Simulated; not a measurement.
# Y2O2Cl2, a composed functional: a self-consistent calculation at fixed positions

Program: an electronic-structure code (development build), plane waves with its own PAW datasets. The cell is strained, with displaced atoms. It was generated, and needn't be a real material.

## Input

Lengths are in Å, energies in eV and positions fractional. Keys for the starting density, mixing and convergence are left out.

```yaml
crystal:
  lattice:
    - [3.844068, -0.00668, -0.009247]
    - [-0.00668, 3.858461, 0.011579]
    - [-0.01563, 0.01957, 6.580766]
  atoms:
    - { symbol: "Y", position: [0.98088, 0.50576, 0.170737] }
    - { symbol: "Y", position: [0.506374, 0.975682, 0.794335] }
    - { symbol: O, position: [0.014292, 0.993046, 0.988071] }
    - { symbol: O, position: [0.482717, 0.468265, 0.012053] }
    - { symbol: Cl, position: [0.956162, 0.513198, 0.635351] }
    - { symbol: Cl, position: [0.520239, 0.023531, 0.360399] }
kpoints:
  mp_grid: { grid: [5, 5, 3], shift: [0.5, 0.5, 0.0] }
magnetization:
  spin_polarized: false
scf:
  occupations: { method: fermi_dirac }
  lower_state_search: "off"
hamiltonian:
  pseudopotentials: { kind: paw }
  xc: { exchange: r2scan, correlation: pbe }
basis:
  ecutwfc: 500
```

## Result

- Free energy: -11037.9174 eV per cell, -1839.6529 eV per atom (its zero depends on the PAW datasets)
- Energy extrapolated to zero smearing: -11037.9174 eV per cell
- Valence electrons: 48
- k-points at the start of the run: 38
- Spin: not polarised

Electrons near each atom are the smooth valence density's integral over a sphere (radii in Å: Y 1.40, O 0.95, Cl 1.28). The spheres may overlap, only waves up to 11 Å⁻¹ are summed, and the values aren't ionic charges.

| Atom | Electrons |
|---|---|
| Y 1 | 8.97 |
| Y 2 | 8.81 |
| O 3 | 5.78 |
| O 4 | 5.79 |
| Cl 5 | 6.36 |
| Cl 6 | 6.35 |

Long-wave Fourier components of the smooth valence density, as the integral over the cell of the density times exp(-iG·r), in electrons:

| h k l | d, Å | Re | Im |
|---|---|---|---|
| 0 0 1 | 6.581 | 10.5 | 0.60 |
| 0 1 0 | 3.858 | -0.01 | 0.16 |
| 1 0 0 | 3.844 | -0.17 | 1.93 |
| 0 1 1 | 3.337 | -2.53 | 5.06 |
| 1 0 -1 | 3.326 | 1.26 | 2.26 |
| 0 1 -1 | 3.320 | 0.46 | -5.52 |
| 1 0 1 | 3.312 | 1.13 | -5.53 |
| 0 0 2 | 3.290 | 0.49 | -1.83 |
| 1 -1 0 | 2.728 | -6.58 | -1.94 |
| 1 1 0 | 2.719 | -6.80 | 0.43 |
| 1 -1 -1 | 2.527 | 8.94 | -0.20 |
| 1 1 1 | 2.513 | 9.20 | 0.29 |
| 1 -1 1 | 2.513 | 7.50 | -0.49 |
| 1 1 -1 | 2.512 | 6.88 | 0.93 |

This state isn't known to be the ground state.
